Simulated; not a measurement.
# KCd4P3, a composed functional: a self-consistent calculation at fixed positions

Program: an electronic-structure code (development build), plane waves with its own PAW datasets. The cell is a crystal's, with a point defect. It was generated, and needn't be a real material.

## Input

Lengths are in Å, energies in eV and positions fractional. Keys for the starting density, mixing and convergence are left out.

```yaml
crystal:
  lattice:
    - [4.415038, -0.031432, -0.072343]
    - [-2.23474, 3.771337, 0.041003]
    - [-2.412574, 1.282703, 12.059347]
  atoms:
    - { symbol: K, position: [0.445079, 0.457265, 0.496443] }
    - { symbol: Cd, position: [0.043008, 0.931965, 0.262827] }
    - { symbol: Cd, position: [0.873536, 0.044222, 0.73685] }
    - { symbol: P, position: [0.291694, 0.740134, 0.908015] }
    - { symbol: Cd, position: [0.661088, 0.311586, 0.10467] }
    - { symbol: P, position: [0.217236, 0.811222, 0.668234] }
    - { symbol: Cd, position: [0.811782, 0.186396, 0.333601] }
    - { symbol: P, position: [0.032139, 0.01543, 0.01036] }
kpoints:
  mp_grid: { grid: [5, 5, 2], shift: [0.5, 0.5, 0.5] }
magnetization:
  spin_polarized: false
scf:
  occupations: { method: fermi_dirac }
  lower_state_search: "off"
hamiltonian:
  pseudopotentials: { kind: paw }
  xc: { exchange: { slater: 0.77, rpbe: 0.23 }, correlation: lyp }
basis:
  ecutwfc: 420
```

## Result

- Free energy: -36080.2972 eV per cell, -4510.0371 eV per atom (its zero depends on the PAW datasets)
- Energy extrapolated to zero smearing: -36080.2462 eV per cell
- Valence electrons: 104
- k-points at the start of the run: 25
- Spin: not polarised

Electrons near each atom are the smooth valence density's integral over a sphere (radii in Å: K 1.40, Cd 1.40, P 1.39). The spheres may overlap, only waves up to 11 Å⁻¹ are summed, and the values aren't ionic charges.

| Atom | Electrons |
|---|---|
| K 1 | 7.90 |
| Cd 2 | 19.01 |
| Cd 3 | 18.72 |
| P 4 | 3.94 |
| Cd 5 | 18.79 |
| P 6 | 4.29 |
| Cd 7 | 19.09 |
| P 8 | 4.20 |

Long-wave Fourier components of the smooth valence density, as its integral over the cell times exp(-iG·r), in electrons:

| h k l | d, Å | Re | Im |
|---|---|---|---|
| 0 0 1 | 12.017 | 0.19 | -22.5 |
| 0 0 2 | 6.008 | -28.8 | -1.87 |
| 0 0 3 | 4.006 | 16.2 | -12.9 |
| 1 -1 -1 | 3.819 | 13.0 | -21.8 |
| 1 0 0 | 3.750 | 19.8 | 26.4 |
| 0 1 0 | 3.734 | 26.3 | -23.0 |
| 1 -1 0 | 3.723 | 3.23 | 1.55 |
| 1 0 -1 | 3.721 | -12.7 | 7.34 |
| 0 1 1 | 3.678 | -15.9 | -2.22 |
| 1 -1 -2 | 3.562 | 12.0 | -10.2 |
| 0 1 -1 | 3.464 | 10.7 | -1.86 |
| 1 0 1 | 3.454 | 3.93 | -0.59 |
| 1 0 -2 | 3.386 | -34.5 | -23.3 |
| 1 -1 1 | 3.341 | -26.5 | -7.25 |

This state isn't known to be the ground state.
